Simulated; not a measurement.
# Rh2La2In4, PBE: a self-consistent calculation at fixed positions

Program: an electronic-structure code (development build), plane waves with its own PAW datasets. The cell is strained, with displaced atoms. It was generated, and needn't be a real material.

## Input

Lengths are in Å, energies in eV and positions fractional. Keys for the starting density, mixing and convergence are left out.

```yaml
crystal:
  lattice:
    - [4.332874, 0.001692, 0.140627]
    - [2.1645, -5.227008, 0.048229]
    - [-0.24947, -0.034239, -8.007786]
  atoms:
    - { symbol: Rh, position: [0.79666, 0.415895, 0.741194] }
    - { symbol: Rh, position: [0.244321, 0.564054, 0.216297] }
    - { symbol: La, position: [0.020044, 0.897037, 0.766814] }
    - { symbol: La, position: [0.861394, 0.166023, 0.253009] }
    - { symbol: In, position: [0.403936, 0.297669, 0.95154] }
    - { symbol: In, position: [0.6106, 0.726769, 0.392684] }
    - { symbol: In, position: [0.733845, 0.695092, 0.067568] }
    - { symbol: In, position: [0.354924, 0.346791, 0.542091] }
kpoints:
  mp_grid: { grid: [5, 4, 3], shift: [0.5, 0.0, 0.5] }
magnetization:
  spin_polarized: false
scf:
  occupations: { method: fermi_dirac }
  lower_state_search: "off"
hamiltonian:
  pseudopotentials: { kind: paw }
  xc: pbe
basis:
  ecutwfc: 420
```

## Result

- Free energy: -47699.5967 eV per cell, -5962.4496 eV per atom (its zero depends on the PAW datasets)
- Energy extrapolated to zero smearing: -47699.5276 eV per cell
- Valence electrons: 108
- k-points at the start of the run: 31
- Spin: not polarised

Electrons near each atom are the smooth valence density's integral over a sphere (radii in Å: Rh 1.40, La 1.40, In 1.40). The spheres may overlap, only waves up to 11 Å⁻¹ are summed, and the values aren't ionic charges.

| Atom | Electrons |
|---|---|
| Rh 1 | 16.33 |
| Rh 2 | 16.72 |
| La 3 | 8.27 |
| La 4 | 8.38 |
| In 5 | 11.71 |
| In 6 | 11.69 |
| In 7 | 11.88 |
| In 8 | 11.61 |

Long-wave Fourier components of the smooth valence density, as its integral over the cell times exp(-iG·r), in electrons:

| h k l | d, Å | Re | Im |
|---|---|---|---|
| 0 0 1 | 7.995 | 4.69 | -5.38 |
| 0 1 0 | 5.228 | -30.4 | -2.06 |
| 0 1 1 | 4.393 | 16.5 | 4.04 |
| 0 1 -1 | 4.359 | -18.0 | -0.60 |
| 1 0 0 | 3.998 | -7.60 | 5.90 |
| 0 0 2 | 3.998 | -12.7 | -2.57 |
| 1 1 0 | 3.997 | -0.13 | 7.34 |
| 1 0 -1 | 3.668 | 12.0 | -3.89 |
| 1 1 -1 | 3.657 | -11.3 | 3.22 |
| 1 1 1 | 3.498 | 6.38 | 8.08 |
| 1 0 1 | 3.490 | -5.69 | 7.85 |
| 0 1 2 | 3.189 | 5.47 | 5.78 |
| 0 1 -2 | 3.163 | 5.95 | -10.3 |
| 1 0 -2 | 2.919 | -17.3 | 0.38 |

This state isn't known to be the ground state.
